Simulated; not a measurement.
# Pb6Sr4, PBE: a self-consistent calculation at fixed positions

Program: an electronic-structure code (development build), plane waves with its own PAW datasets. The cell is strained, with displaced atoms. It was generated, and needn't be a real material.

## Input

Lengths are in Å, energies in eV and positions fractional. Keys for the starting density, mixing and convergence are left out.

```yaml
crystal:
  lattice:
    - [8.238588, -0.021587, -0.046547]
    - [-0.021587, 8.106509, 0.041373]
    - [-0.027165, 0.024145, 4.690555]
  atoms:
    - { symbol: Pb, position: [0.375902, 0.863701, 0.493408] }
    - { symbol: Pb, position: [0.133312, 0.372138, 0.506508] }
    - { symbol: Pb, position: [0.621641, 0.1314, 0.499098] }
    - { symbol: Pb, position: [0.86564, 0.627091, 0.505415] }
    - { symbol: Pb, position: [0.99506, 0.996961, 0.514844] }
    - { symbol: Pb, position: [0.498756, 0.502921, 0.492202] }
    - { symbol: Sr, position: [0.168513, 0.674928, 0.005547] }
    - { symbol: Sr, position: [0.326921, 0.176967, 0.001052] }
    - { symbol: Sr, position: [0.818038, 0.330786, 0.010527] }
    - { symbol: Sr, position: [0.668947, 0.826508, 0.018358] }
kpoints:
  mp_grid: { grid: [3, 3, 4], shift: [0.0, 0.0, 0.0] }
magnetization:
  spin_polarized: false
scf:
  occupations: { method: fermi_dirac }
  lower_state_search: "off"
hamiltonian:
  pseudopotentials: { kind: paw }
  xc: pbe
basis:
  ecutwfc: 420
```

## Result

- Free energy: -85618.9939 eV per cell, -8561.8994 eV per atom (its zero depends on the PAW datasets)
- Energy extrapolated to zero smearing: -85618.8671 eV per cell
- Valence electrons: 124
- k-points at the start of the run: 19
- Spin: not polarised

Electrons near each atom are the smooth valence density's integral over a sphere (radii in Å: Pb 1.40, Sr 1.40). The spheres may overlap, only waves up to 11 Å⁻¹ are summed, and the values aren't ionic charges.

| Atom | Electrons |
|---|---|
| Pb 1 | 12.20 |
| Pb 2 | 12.18 |
| Pb 3 | 12.20 |
| Pb 4 | 12.20 |
| Pb 5 | 12.02 |
| Pb 6 | 12.06 |
| Sr 7 | 8.07 |
| Sr 8 | 8.07 |
| Sr 9 | 8.07 |
| Sr 10 | 8.08 |

Long-wave Fourier components of the smooth valence density, as its integral over the cell times exp(-iG·r), in electrons:

| h k l | d, Å | Re | Im |
|---|---|---|---|
| 1 0 0 | 8.238 | -1.69 | 0.44 |
| 0 1 0 | 8.106 | -1.05 | 0.76 |
| 1 -1 0 | 5.793 | -5.04 | -0.10 |
| 1 1 0 | 5.763 | -5.70 | 0.54 |
| 0 0 1 | 4.690 | -35.9 | -0.77 |
| 2 0 0 | 4.119 | 3.71 | -0.06 |
| 1 0 -1 | 4.096 | 0.17 | -2.34 |
| 0 1 1 | 4.078 | 1.11 | 0.01 |
| 1 0 1 | 4.056 | 1.27 | 2.23 |
| 0 2 0 | 4.053 | 2.42 | 0.35 |
| 0 1 -1 | 4.042 | -0.38 | -1.01 |
| 2 -1 0 | 3.680 | 12.1 | -0.79 |
| 1 -1 -1 | 3.673 | -6.60 | -2.10 |
| 2 1 0 | 3.664 | -7.91 | 1.07 |

This state isn't known to be the ground state.
